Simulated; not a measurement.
# PrCo2B2, r2SCAN: a self-consistent calculation at fixed positions

Program: an electronic-structure code (development build), plane waves with its own PAW datasets. The cell is strained, with displaced atoms. It was generated, and needn't be a real material.

## Input

Lengths are in Å, energies in eV and positions fractional. Keys for the starting density, mixing and convergence are left out.

```yaml
crystal:
  lattice:
    - [-0.025967, 3.652285, -0.040131]
    - [3.511431, -0.025967, -0.060694]
    - [1.826651, 1.868646, -5.199111]
  atoms:
    - { symbol: Pr, position: [0.000261, 0.091578, 0.997801] }
    - { symbol: Co, position: [0.708819, 0.240115, 0.528091] }
    - { symbol: Co, position: [0.218204, 0.775977, 0.498055] }
    - { symbol: B, position: [0.356209, 0.437592, 0.261749] }
    - { symbol: B, position: [0.624057, 0.611362, 0.762925] }
kpoints:
  mp_grid: { grid: [5, 6, 4], shift: [0.5, 0.0, 0.0] }
magnetization:
  spin_polarized: false
scf:
  occupations: { method: fermi_dirac }
  lower_state_search: standard
hamiltonian:
  pseudopotentials: { kind: paw }
  xc: r2scan
basis:
  ecutwfc: 500
```

## Result

- Free energy: -17524.1928 eV per cell, -3504.8386 eV per atom (its zero depends on the PAW datasets)
- Energy extrapolated to zero smearing: -17524.0283 eV per cell
- Valence electrons: 53
- k-points at the start of the run: 62
- Spin: not polarised

Electrons near each atom are the smooth valence density's integral over a sphere (radii in Å: Pr 1.40, Co 1.39, B 1.15). The spheres may overlap, only waves up to 11 Å⁻¹ are summed, and the values aren't ionic charges.

| Atom | Electrons |
|---|---|
| Pr 1 | 10.49 |
| Co 2 | 16.99 |
| Co 3 | 17.03 |
| B 4 | 2.67 |
| B 5 | 2.74 |

Long-wave Fourier components of the smooth valence density, as its integral over the cell times exp(-iG·r), in electrons:

| h k l | d, Å | Re | Im |
|---|---|---|---|
| 0 0 1 | 5.146 | -20.8 | 2.63 |
| 1 0 1 | 3.465 | 2.43 | -0.15 |
| 1 0 0 | 3.417 | 3.61 | -0.33 |
| 0 1 1 | 3.357 | 3.37 | -3.06 |
| 0 1 0 | 3.288 | 5.58 | -3.21 |
| 0 0 2 | 2.573 | 24.5 | -3.23 |
| 1 -1 0 | 2.550 | -16.6 | -3.64 |
| 1 0 2 | 2.528 | 9.05 | 0.20 |
| 1 1 1 | 2.511 | -17.3 | -4.72 |
| 0 1 2 | 2.496 | 3.28 | -2.26 |
| 1 0 -1 | 2.473 | 7.96 | 1.00 |
| 0 1 -1 | 2.413 | -0.58 | -2.32 |
| 1 1 2 | 2.293 | 23.9 | -1.35 |
| 1 -1 -1 | 2.293 | 22.4 | 9.19 |

This state isn't known to be the ground state.
